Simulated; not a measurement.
# Tl3S3As, r2SCAN: a self-consistent calculation at fixed positions

Program: an electronic-structure code (development build), plane waves with its own PAW datasets. The cell is a known structure type with other elements put in, then strained and with its atoms displaced. It was generated, and needn't be a real material.

## Input

Lengths are in Å, energies in eV and positions fractional. Keys for the starting density, mixing and convergence are left out.

```yaml
crystal:
  lattice:
    - [4.7776, 2.783082, 2.308284]
    - [-4.78816, 2.794984, 2.315983]
    - [0.005027, -5.574124, 2.307371]
  atoms:
    - { symbol: Tl, position: [0.194453, 0.212562, 0.578345] }
    - { symbol: Tl, position: [0.575856, 0.195058, 0.21731] }
    - { symbol: Tl, position: [0.195495, 0.596827, 0.192061] }
    - { symbol: S, position: [0.63172, 0.646568, 0.033582] }
    - { symbol: S, position: [0.05092, 0.673041, 0.665969] }
    - { symbol: S, position: [0.666063, 0.038603, 0.660866] }
    - { symbol: As, position: [0.736186, 0.749762, 0.738943] }
kpoints:
  mp_grid: { grid: [4, 4, 4], shift: [0.0, 0.0, 0.5] }
magnetization:
  spin_polarized: false
scf:
  occupations: { method: fermi_dirac }
  lower_state_search: "off"
hamiltonian:
  pseudopotentials: { kind: paw }
  xc: r2scan
basis:
  ecutwfc: 500
```

## Result

- Free energy: -41958.7518 eV per cell, -5994.1074 eV per atom (its zero depends on the PAW datasets)
- Energy extrapolated to zero smearing: -41958.7262 eV per cell
- Valence electrons: 72
- k-points at the start of the run: 32
- Spin: not polarised

Electrons near each atom are the smooth valence density's integral over a sphere (radii in Å: Tl 1.40, S 1.32, As 1.40). The spheres may overlap, only waves up to 11 Å⁻¹ are summed, and the values aren't ionic charges.

| Atom | Electrons |
|---|---|
| Tl 1 | 11.17 |
| Tl 2 | 11.16 |
| Tl 3 | 11.17 |
| S 4 | 5.29 |
| S 5 | 5.32 |
| S 6 | 5.47 |
| As 7 | 14.55 |

Long-wave Fourier components of the smooth valence density, as its integral over the cell times exp(-iG·r), in electrons:

| h k l | d, Å | Re | Im |
|---|---|---|---|
| 0 0 1 | 5.334 | -4.53 | 5.00 |
| 0 1 0 | 5.329 | -3.12 | 5.80 |
| 1 0 0 | 5.317 | -4.40 | 4.17 |
| 0 1 -1 | 4.822 | 5.37 | 1.94 |
| 1 0 -1 | 4.812 | 6.22 | -1.57 |
| 1 -1 0 | 4.783 | 5.13 | 1.69 |
| 1 1 -1 | 3.582 | -4.18 | 20.1 |
| 1 -1 1 | 3.562 | -8.20 | 21.7 |
| 1 -1 -1 | 3.560 | -3.54 | -22.0 |
| 1 1 0 | 3.203 | -15.4 | 12.1 |
| 0 1 1 | 3.199 | -16.6 | 12.5 |
| 1 0 1 | 3.197 | -16.2 | 10.7 |
| 0 1 -2 | 2.874 | 2.79 | -10.1 |
| 0 2 -1 | 2.871 | 10.7 | 7.62 |

This state isn't known to be the ground state.
